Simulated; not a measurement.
# YAs, PBE: a self-consistent calculation at fixed positions

Program: an electronic-structure code (development build), plane waves with its own PAW datasets. The cell is a known structure type with other elements put in, at an estimated volume. It was generated, and needn't be a real material.

## Input

Lengths are in Å, energies in eV and positions fractional. Keys for the starting density, mixing and convergence are left out.

```yaml
crystal:
  lattice:
    - [0.0, 2.879378, 2.879378]
    - [2.879378, 0.0, 2.879378]
    - [2.879378, 2.879378, 0.0]
  atoms:
    - { symbol: "Y", position: [0.0, 0.0, 0.0] }
    - { symbol: As, position: [0.5, 0.5, 0.5] }
kpoints:
  mp_grid: { grid: [5, 5, 5], shift: [0.0, 0.0, 0.0] }
magnetization:
  spin_polarized: false
scf:
  occupations: { method: fermi_dirac, width: 0.0212 }
  lower_state_search: "off"
hamiltonian:
  pseudopotentials: { kind: paw }
  xc: pbe
basis:
  ecutwfc: 420
```

## Result

- Free energy: -8707.9127 eV per cell, -4353.9564 eV per atom (its zero depends on the PAW datasets)
- Energy extrapolated to zero smearing: -8707.9119 eV per cell
- Valence electrons: 26
- k-points at the start of the run: 10
- Spin: not polarised

Electrons near each atom are the smooth valence density's integral over a sphere (radii in Å: Y 1.40, As 1.40). The spheres may overlap, only waves up to 11 Å⁻¹ are summed, and the values aren't ionic charges.

| Atom | Electrons |
|---|---|
| Y 1 | 8.87 |
| As 2 | 14.29 |

Long-wave Fourier components of the smooth valence density, as its integral over the cell times exp(-iG·r), in electrons:

| h k l | d, Å | Re | Im |
|---|---|---|---|
| 0 0 1 | 3.325 | -4.98 | 0.00 |
| 0 1 0 | 3.325 | -4.98 | 0.00 |
| 1 0 0 | 3.325 | -4.98 | 0.00 |
| 1 1 1 | 3.325 | -4.98 | 0.00 |
| 0 1 1 | 2.879 | 14.8 | 0.00 |
| 1 0 1 | 2.879 | 14.8 | 0.00 |
| 1 1 0 | 2.879 | 14.8 | 0.00 |
| 0 1 -1 | 2.036 | 10.2 | 0.00 |
| 1 0 -1 | 2.036 | 10.2 | 0.00 |
| 1 1 2 | 2.036 | 10.2 | 0.00 |
| 1 -1 0 | 2.036 | 10.2 | 0.00 |
| 1 2 1 | 2.036 | 10.2 | 0.00 |
| 2 1 1 | 2.036 | 10.2 | 0.00 |
| 0 1 2 | 1.736 | -3.99 | 0.00 |

This state isn't known to be the ground state.
